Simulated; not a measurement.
# Ag2BrC2H6, PBE: a self-consistent calculation at fixed positions

Program: an electronic-structure code (development build), plane waves with its own PAW datasets. The cell is a crystal's, with a point defect. It was generated, and needn't be a real material.

## Input

Lengths are in Å, energies in eV and positions fractional. Keys for the starting density, mixing and convergence are left out.

```yaml
crystal:
  lattice:
    - [4.294591, 0.00431, -0.006816]
    - [0.006036, 6.038067, -0.012268]
    - [-0.920545, -0.014905, 6.802971]
  atoms:
    - { symbol: Ag, position: [0.663841, 0.240876, 0.029289] }
    - { symbol: Ag, position: [0.32075, 0.754662, 0.967826] }
    - { symbol: Br, position: [0.031146, 0.244083, 0.777873] }
    - { symbol: C, position: [0.456324, 0.239479, 0.316249] }
    - { symbol: C, position: [0.524501, 0.751657, 0.6747] }
    - { symbol: H, position: [0.633393, 0.251857, 0.434435] }
    - { symbol: H, position: [0.378041, 0.758731, 0.572387] }
    - { symbol: H, position: [0.349648, 0.392969, 0.308893] }
    - { symbol: H, position: [0.653751, 0.900762, 0.68651] }
    - { symbol: H, position: [0.667948, 0.612634, 0.668615] }
    - { symbol: H, position: [0.352824, 0.096656, 0.314411] }
kpoints:
  mp_grid: { grid: [4, 3, 3], shift: [0.0, 0.5, 0.0] }
magnetization:
  spin_polarized: false
scf:
  occupations: { method: methfessel_paxton, width: 0.0155 }
  lower_state_search: "off"
hamiltonian:
  pseudopotentials: { kind: paw }
  xc: pbe
basis:
  ecutwfc: 420
```

## Result

- Free energy: -18557.3978 eV per cell, -1687.0362 eV per atom (its zero depends on the PAW datasets)
- Energy extrapolated to zero smearing: -18557.3978 eV per cell
- Valence electrons: 59
- k-points at the start of the run: 19
- Spin: not polarised

Electrons near each atom are the smooth valence density's integral over a sphere (radii in Å: Ag 1.40, Br 1.40, C 1.06, H 0.66). The spheres may overlap, only waves up to 11 Å⁻¹ are summed, and the values aren't ionic charges.

| Atom | Electrons |
|---|---|
| Ag 1 | 17.96 |
| Ag 2 | 17.82 |
| Br 3 | 6.06 |
| C 4 | 4.54 |
| C 5 | 4.60 |
| H 6 | 0.94 |
| H 7 | 1.20 |
| H 8 | 0.94 |
| H 9 | 0.92 |
| H 10 | 0.93 |
| H 11 | 1.03 |

Long-wave Fourier components of the smooth valence density, as its integral over the cell times exp(-iG·r), in electrons:

| h k l | d, Å | Re | Im |
|---|---|---|---|
| 0 0 1 | 6.801 | 28.8 | 6.18 |
| 0 1 0 | 6.038 | 2.07 | -5.71 |
| 0 1 -1 | 4.525 | 11.0 | -1.12 |
| 0 1 1 | 4.506 | -8.51 | -1.13 |
| 1 0 0 | 4.255 | -19.0 | -1.78 |
| 1 0 -1 | 3.850 | -11.7 | -4.92 |
| 1 1 0 | 3.480 | 21.2 | -2.32 |
| 1 -1 0 | 3.476 | -22.7 | 2.74 |
| 1 0 1 | 3.405 | -5.67 | 2.85 |
| 0 0 2 | 3.401 | 17.7 | 1.37 |
| 1 1 -1 | 3.251 | 11.0 | 0.87 |
| 1 -1 -1 | 3.241 | -12.1 | -0.54 |
| 0 2 0 | 3.019 | -33.6 | -1.11 |
| 0 1 -2 | 2.968 | 3.32 | 2.71 |

This state isn't known to be the ground state.
